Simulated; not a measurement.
# CuKNa2F2, HSE06: a self-consistent calculation at fixed positions

Program: an electronic-structure code (development build), plane waves with its own PAW datasets. The cell is a known structure type with other elements put in, then strained and with its atoms displaced. It was generated, and needn't be a real material.

## Input

Lengths are in Å, energies in eV and positions fractional. Keys for the starting density, mixing and convergence are left out.

```yaml
crystal:
  lattice:
    - [-0.041716, 4.222866, 0.006117]
    - [4.304013, -0.041716, 0.008311]
    - [2.120689, 2.082877, -5.268577]
  atoms:
    - { symbol: Cu, position: [0.006425, 0.978184, 0.007644], spin: 1.0 }
    - { symbol: K, position: [0.564605, 0.567524, 0.848249], spin: 0.0 }
    - { symbol: Na, position: [0.235935, 0.729205, 0.465543], spin: 0.0 }
    - { symbol: Na, position: [0.72274, 0.231459, 0.505233], spin: 0.0 }
    - { symbol: F, position: [0.837738, 0.849212, 0.323626], spin: 0.0 }
    - { symbol: F, position: [0.136313, 0.160798, 0.675796], spin: 0.0 }
kpoints:
  mp_grid: { grid: [3, 3, 2], shift: [0, 0, 0] }
magnetization:
  spin_polarized: true
scf:
  occupations: { method: fermi_dirac, width: 0.0516 }
hamiltonian:
  pseudopotentials: { kind: paw }
  xc: hse06
basis:
  ecutwfc: 420
```

## Result

The hybrid ran on the mesh above. Its free energy and density were then corrected to a 5×5×4 mesh, by adding the change that a PBE run showed between the two meshes.

- Free energy: -12751.3798 eV per cell, -2125.2300 eV per atom (its zero depends on the PAW datasets)
- Valence electrons: 60
- k-points at the start of the run: 10
- Spin: collinear
- Total spin moment of the cell: about 0.1 μB

Electrons near each atom are the smooth valence density's integral over a sphere (radii in Å: Cu 1.40, K 1.40, Na 1.40, F 0.96). The spheres may overlap, only waves up to 11 Å⁻¹ are summed, and the values aren't ionic charges. The spin moments are the program's own, from other spheres that don't overlap.

| Atom | Electrons | Spin moment, μB |
|---|---|---|
| Cu 1 | 19.79 | 0.01 |
| K 2 | 7.95 | 0.01 |
| Na 3 | 8.49 | 0.00 |
| Na 4 | 8.44 | 0.00 |
| F 5 | 6.89 | 0.01 |
| F 6 | 6.81 | 0.00 |

Long-wave Fourier components of the smooth valence density, as its integral over the cell times exp(-iG·r), in electrons:

| h k l | d, Å | Re | Im |
|---|---|---|---|
| 0 0 1 | 5.276 | 0.12 | 3.38 |
| 0 1 0 | 3.990 | 17.1 | 4.51 |
| 0 1 1 | 3.979 | 18.7 | -1.37 |
| 1 0 0 | 3.924 | 17.0 | 2.21 |
| 1 0 1 | 3.916 | 15.1 | -4.38 |
| 1 -1 0 | 3.044 | 17.1 | -1.33 |
| 1 1 1 | 2.985 | 17.9 | -2.62 |
| 0 1 -1 | 2.729 | 1.06 | 7.34 |
| 0 1 2 | 2.718 | 0.14 | -4.58 |
| 1 0 -1 | 2.706 | 4.89 | 3.75 |
| 1 0 2 | 2.699 | 5.68 | -6.44 |
| 0 0 2 | 2.638 | 18.2 | 5.06 |
| 1 -1 1 | 2.637 | 23.3 | 1.23 |
| 1 -1 -1 | 2.636 | 24.2 | -6.87 |

This state isn't known to be the ground state.
